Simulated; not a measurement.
# H4Hf2, PBE: a self-consistent calculation at fixed positions

Program: an electronic-structure code (development build), plane waves with its own PAW datasets. The cell is strained, with displaced atoms. It was generated, and needn't be a real material.

## Input

Lengths are in Å, energies in eV and positions fractional. Keys for the starting density, mixing and convergence are left out.

```yaml
crystal:
  lattice:
    - [-3.360587, 0.006612, 4.228738]
    - [1.686471, -1.691611, 2.11666]
    - [1.676264, 1.677808, 2.113792]
  atoms:
    - { symbol: H, position: [0.125148, 0.615966, 0.62286] }
    - { symbol: H, position: [0.619525, 0.117974, 0.117645] }
    - { symbol: H, position: [0.374243, 0.892641, 0.870581] }
    - { symbol: H, position: [0.882654, 0.363184, 0.386723] }
    - { symbol: Hf, position: [0.990738, 0.97622, 0.023001] }
    - { symbol: Hf, position: [0.498274, 0.508025, 0.509565] }
kpoints:
  mp_grid: { grid: [4, 6, 6], shift: [0.0, 0.0, 0.5] }
magnetization:
  spin_polarized: false
scf:
  occupations: { method: fermi_dirac }
  lower_state_search: "off"
hamiltonian:
  pseudopotentials: { kind: paw }
  xc: pbe
basis:
  ecutwfc: 420
```

## Result

- Free energy: -31508.7546 eV per cell, -5251.4591 eV per atom (its zero depends on the PAW datasets)
- Energy extrapolated to zero smearing: -31508.7360 eV per cell
- Valence electrons: 56
- k-points at the start of the run: 72
- Spin: not polarised

Electrons near each atom are the smooth valence density's integral over a sphere (radii in Å: H 0.66, Hf 1.40). The spheres may overlap, only waves up to 11 Å⁻¹ are summed, and the values aren't ionic charges.

| Atom | Electrons |
|---|---|
| H 1 | 0.78 |
| H 2 | 0.79 |
| H 3 | 0.77 |
| H 4 | 0.79 |
| Hf 5 | 24.35 |
| Hf 6 | 24.34 |

Long-wave Fourier components of the smooth valence density, as its integral over the cell times exp(-iG·r), in electrons:

| h k l | d, Å | Re | Im |
|---|---|---|---|
| 1 0 0 | 5.262 | -0.03 | 1.01 |
| 0 1 0 | 2.845 | -0.08 | 3.27 |
| 0 0 1 | 2.830 | -0.18 | -1.34 |
| 1 1 0 | 2.638 | 31.1 | 2.64 |
| 1 0 1 | 2.633 | 31.4 | -2.14 |
| 0 1 1 | 2.632 | 31.6 | -1.67 |
| 2 0 0 | 2.631 | 31.6 | 2.18 |
| 1 1 1 | 2.601 | 0.01 | 2.57 |
| 1 -1 0 | 2.387 | 26.9 | -0.40 |
| 1 0 -1 | 2.373 | 26.4 | 3.98 |
| 1 -1 -1 | 2.167 | 0.03 | -0.94 |
| 2 1 1 | 2.115 | 23.7 | 0.39 |
| 2 0 1 | 2.059 | -0.04 | 0.03 |
| 2 1 0 | 2.058 | -0.38 | 3.64 |

This state isn't known to be the ground state.
